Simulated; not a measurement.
# RhY2O4, r2SCAN with spin-orbit coupling: a self-consistent calculation at fixed positions

Program: an electronic-structure code (development build), plane waves with its own PAW datasets. The cell is a crystal's, with a point defect. It was generated, and needn't be a real material.

## Input

Lengths are in Å, energies in eV and positions fractional. Keys for the starting density, mixing and convergence are left out.

```yaml
crystal:
  lattice:
    - [1.747508, 3.051993, 0.003112]
    - [-1.760566, 3.059532, 0.010456]
    - [-0.025386, 0.027082, 12.188063]
  atoms:
    - { symbol: Rh, position: [0.654396, 0.66927, 0.753845], spin: 1, spin_axis: [0.49689, 0.86781, 0.00088] }
    - { symbol: "Y", position: [0.98898, 0.976313, 0.99874] }
    - { symbol: "Y", position: [0.97311, 0.041759, 0.492166] }
    - { symbol: O, position: [0.321235, 0.318843, 0.083941] }
    - { symbol: O, position: [0.68311, 0.660403, 0.586416] }
    - { symbol: O, position: [0.315554, 0.339682, 0.414909] }
    - { symbol: O, position: [0.682612, 0.643495, 0.915157] }
kpoints:
  mp_grid: { grid: [6, 6, 2], shift: [0.0, 0.5, 0.5] }
magnetization:
  noncollinear: true
  spin_orbit: true
scf:
  occupations: { method: fermi_dirac }
hamiltonian:
  pseudopotentials: { kind: paw_fr }
  xc: r2scan
basis:
  ecutwfc: 500
```

## Result

- Free energy: -16399.3036 eV per cell, -2342.7577 eV per atom (its zero depends on the PAW datasets)
- Energy extrapolated to zero smearing: -16399.2652 eV per cell
- Valence electrons: 63
- k-points at the start of the run: 72
- Spin: spinor wavefunctions
- Total spin moment of the cell: about (1.2, 2.0, 0.0) μB

Electrons near each atom are the smooth valence density's integral over a sphere (radii in Å: Rh 1.40, Y 1.40, O 0.95). The spheres may overlap, only waves up to 11 Å⁻¹ are summed, and the values aren't ionic charges. The spin moments are the program's own, under a smooth weight round each atom that overlaps its neighbours', so an atom can show some of a neighbour's spin and they needn't add up to the total.

| Atom | Electrons | Spin moment (x, y, z), μB |
|---|---|---|
| Rh 1 | 15.94 | 0.66, 1.15, 0.00 |
| Y 2 | 9.03 | 0.01, 0.01, 0.00 |
| Y 3 | 9.04 | 0.01, 0.01, 0.00 |
| O 4 | 5.63 | 0.10, 0.17, 0.00 |
| O 5 | 5.69 | 0.15, 0.27, 0.00 |
| O 6 | 5.68 | 0.07, 0.12, 0.00 |
| O 7 | 5.75 | 0.16, 0.28, 0.00 |

Long-wave Fourier components of the smooth valence density, as its integral over the cell times exp(-iG·r), in electrons:

| h k l | d, Å | Re | Im |
|---|---|---|---|
| 0 0 1 | 12.188 | 0.45 | 15.9 |
| 0 0 2 | 6.094 | 13.4 | 1.68 |
| 0 0 3 | 4.063 | -0.61 | -13.9 |
| 1 1 0 | 3.056 | -4.46 | -9.30 |
| 0 1 0 | 3.048 | -4.47 | 8.00 |
| 0 0 4 | 3.047 | 11.9 | 0.21 |
| 1 0 0 | 3.037 | -3.06 | 9.90 |
| 1 1 1 | 2.967 | 16.7 | -3.49 |
| 0 1 1 | 2.961 | -16.8 | -3.80 |
| 1 1 -1 | 2.961 | -17.0 | 5.30 |
| 0 1 -1 | 2.953 | 17.0 | 7.54 |
| 1 0 -1 | 2.948 | 16.6 | 5.76 |
| 1 0 1 | 2.946 | -17.0 | -6.20 |
| 1 1 2 | 2.736 | 9.47 | 10.1 |

This state isn't known to be the ground state.
